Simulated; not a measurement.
# WO6Cs2, a composed functional: a self-consistent calculation at fixed positions

Program: an electronic-structure code (development build), plane waves with its own PAW datasets. The cell is a known structure type with other elements put in, then strained and with its atoms displaced. It was generated, and needn't be a real material.

## Input

Lengths are in Å, energies in eV and positions fractional. Keys for the starting density, mixing and convergence are left out.

```yaml
crystal:
  lattice:
    - [-0.072487, 4.361038, 4.281783]
    - [4.403818, -0.056358, 4.265654]
    - [4.367776, 4.308866, -0.020316]
  atoms:
    - { symbol: W, position: [0.037761, 0.994808, 0.992945] }
    - { symbol: O, position: [0.791682, 0.233048, 0.239224] }
    - { symbol: O, position: [0.244348, 0.808177, 0.245373] }
    - { symbol: O, position: [0.210617, 0.772897, 0.77537] }
    - { symbol: O, position: [0.767522, 0.232333, 0.72767] }
    - { symbol: O, position: [0.222256, 0.210758, 0.790445] }
    - { symbol: O, position: [0.753408, 0.766902, 0.234806] }
    - { symbol: Cs, position: [0.264029, 0.247742, 0.263749] }
    - { symbol: Cs, position: [0.779583, 0.707259, 0.776504] }
kpoints:
  mp_grid: { grid: [4, 4, 4], shift: [0.5, 0.0, 0.0] }
magnetization:
  spin_polarized: false
scf:
  occupations: { method: fermi_dirac }
  lower_state_search: "off"
hamiltonian:
  pseudopotentials: { kind: paw }
  xc: { exchange: r2scan, correlation: pbesol }
basis:
  ecutwfc: 500
```

## Result

- Free energy: -25211.9911 eV per cell, -2801.3323 eV per atom (its zero depends on the PAW datasets)
- Energy extrapolated to zero smearing: -25211.7188 eV per cell
- Valence electrons: 68
- k-points at the start of the run: 32
- Spin: not polarised

Electrons near each atom are the smooth valence density's integral over a sphere (radii in Å: W 1.40, O 0.95, Cs 1.40). The spheres may overlap, only waves up to 11 Å⁻¹ are summed, and the values aren't ionic charges.

| Atom | Electrons |
|---|---|
| W 1 | 12.99 |
| O 2 | 5.41 |
| O 3 | 5.48 |
| O 4 | 5.54 |
| O 5 | 5.32 |
| O 6 | 5.78 |
| O 7 | 5.37 |
| Cs 8 | 6.71 |
| Cs 9 | 6.71 |

Long-wave Fourier components of the smooth valence density, as its integral over the cell times exp(-iG·r), in electrons:

| h k l | d, Å | Re | Im |
|---|---|---|---|
| 1 0 0 | 5.082 | 15.3 | -2.62 |
| 0 1 0 | 5.057 | 14.8 | -0.07 |
| 0 0 1 | 5.004 | 13.3 | 0.17 |
| 1 1 1 | 4.972 | 9.12 | -1.47 |
| 0 1 1 | 4.421 | 9.76 | 0.73 |
| 1 0 1 | 4.362 | 10.1 | -0.28 |
| 1 1 0 | 4.284 | 9.89 | -5.44 |
| 1 -1 0 | 3.144 | 5.41 | -4.63 |
| 1 0 -1 | 3.089 | 5.24 | -4.95 |
| 1 1 2 | 3.067 | 4.78 | -1.45 |
| 1 2 1 | 3.064 | 3.73 | -2.90 |
| 0 1 -1 | 3.058 | 5.26 | 2.33 |
| 2 1 1 | 3.055 | 3.87 | -5.35 |
| 1 -1 -1 | 2.679 | 5.13 | -2.09 |

This state isn't known to be the ground state.
